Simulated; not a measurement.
# Rb2O, PBE: a self-consistent calculation at fixed positions

Program: an electronic-structure code (development build), plane waves with its own PAW datasets. The cell matches entry 9009067 of the Crystallography Open Database, at 0.973 times its volume per atom.

## Input

Lengths are in Å, energies in eV and positions fractional. Keys for the starting density, mixing and convergence are left out.

```yaml
crystal:
  lattice:
    - [0.0, 3.339782, 3.339782]
    - [3.339782, 0.0, 3.339782]
    - [3.339782, 3.339782, 0.0]
  atoms:
    - { symbol: Rb, position: [0.25, 0.25, 0.25] }
    - { symbol: Rb, position: [0.75, 0.75, 0.75] }
    - { symbol: O, position: [0.0, 0.0, 0.0] }
kpoints:
  mp_grid: { grid: [5, 5, 5], shift: [0.0, 0.0, 0.0] }
magnetization:
  spin_polarized: false
scf:
  occupations: { method: gaussian, width: 0.0421 }
  lower_state_search: "off"
hamiltonian:
  pseudopotentials: { kind: paw }
  xc: pbe
basis:
  ecutwfc: 420
```

## Result

- Free energy: -7102.3063 eV per cell, -2367.4354 eV per atom (its zero depends on the PAW datasets)
- Energy extrapolated to zero smearing: -7102.3063 eV per cell
- Valence electrons: 24
- k-points at the start of the run: 10
- Spin: not polarised

Electrons near each atom are the smooth valence density's integral over a sphere (radii in Å: Rb 1.40, O 0.95). The spheres may overlap, only waves up to 11 Å⁻¹ are summed, and the values aren't ionic charges.

| Atom | Electrons |
|---|---|
| Rb 1 | 7.53 |
| Rb 2 | 7.53 |
| O 3 | 5.52 |

Long-wave Fourier components of the smooth valence density, as its integral over the cell times exp(-iG·r), in electrons:

| h k l | d, Å | Re | Im |
|---|---|---|---|
| 0 0 1 | 3.856 | 5.45 | 0.00 |
| 0 1 0 | 3.856 | 5.45 | 0.00 |
| 1 0 0 | 3.856 | 5.45 | 0.00 |
| 1 1 1 | 3.856 | 5.45 | 0.00 |
| 0 1 1 | 3.340 | -4.56 | 0.00 |
| 1 0 1 | 3.340 | -4.56 | 0.00 |
| 1 1 0 | 3.340 | -4.56 | 0.00 |
| 0 1 -1 | 2.362 | 9.24 | 0.00 |
| 1 0 -1 | 2.362 | 9.24 | 0.00 |
| 1 1 2 | 2.362 | 9.24 | 0.00 |
| 1 2 1 | 2.362 | 9.24 | 0.00 |
| 1 -1 0 | 2.362 | 9.24 | 0.00 |
| 2 1 1 | 2.362 | 9.24 | 0.00 |
| 0 1 2 | 2.014 | 2.95 | 0.00 |

This state isn't known to be the ground state.
